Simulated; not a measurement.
# Si3La2, a composed functional: a self-consistent calculation at fixed positions

Program: an electronic-structure code (development build), plane waves with its own PAW datasets. The cell is a crystal's, with a point defect. It was generated, and needn't be a real material.

## Input

Lengths are in Å, energies in eV and positions fractional. Keys for the starting density, mixing and convergence are left out.

```yaml
crystal:
  lattice:
    - [-0.138518, 4.460308, -0.145353]
    - [4.304827, -0.138518, -0.031356]
    - [2.133511, 2.394322, -6.979643]
  atoms:
    - { symbol: Si, position: [0.411363, 0.421177, 0.164549] }
    - { symbol: Si, position: [0.160776, 0.673053, 0.659108] }
    - { symbol: Si, position: [0.321697, 0.829999, 0.339135] }
    - { symbol: La, position: [0.00604, 0.004411, 0.996846] }
    - { symbol: La, position: [0.756259, 0.24186, 0.505006] }
kpoints:
  mp_grid: { grid: [4, 5, 3], shift: [0.0, 0.0, 0.5] }
magnetization:
  spin_polarized: false
scf:
  occupations: { method: methfessel_paxton, width: 0.2558 }
  lower_state_search: "off"
hamiltonian:
  pseudopotentials: { kind: paw }
  xc: { exchange: pbe, correlation: lyp }
basis:
  ecutwfc: 420
```

## Result

- Free energy: -14401.4236 eV per cell, -2880.2847 eV per atom (its zero depends on the PAW datasets)
- Energy extrapolated to zero smearing: -14401.4243 eV per cell
- Valence electrons: 34
- k-points at the start of the run: 31
- Spin: not polarised

Electrons near each atom are the smooth valence density's integral over a sphere (radii in Å: Si 1.40, La 1.40). The spheres may overlap, only waves up to 11 Å⁻¹ are summed, and the values aren't ionic charges.

| Atom | Electrons |
|---|---|
| Si 1 | 3.32 |
| Si 2 | 3.43 |
| Si 3 | 3.58 |
| La 4 | 8.19 |
| La 5 | 8.21 |

Long-wave Fourier components of the smooth valence density, as its integral over the cell times exp(-iG·r), in electrons:

| h k l | d, Å | Re | Im |
|---|---|---|---|
| 0 0 1 | 6.879 | -1.84 | -2.29 |
| 1 0 1 | 4.316 | 3.82 | -1.51 |
| 1 0 0 | 4.150 | 4.94 | 1.06 |
| 0 1 1 | 4.123 | 3.99 | 3.42 |
| 0 1 0 | 4.082 | 4.38 | -3.47 |
| 0 0 2 | 3.440 | 7.72 | -1.65 |
| 1 0 2 | 3.305 | 4.93 | 5.91 |
| 1 -1 0 | 3.194 | -1.23 | 0.30 |
| 0 1 2 | 3.164 | 4.30 | -2.94 |
| 0 1 -1 | 3.109 | 3.79 | 2.70 |
| 1 0 -1 | 3.090 | 4.04 | -5.46 |
| 1 1 1 | 2.996 | -0.96 | -0.17 |
| 1 -1 1 | 2.936 | 9.48 | -1.13 |
| 1 -1 -1 | 2.859 | 8.82 | 0.50 |

This state isn't known to be the ground state.
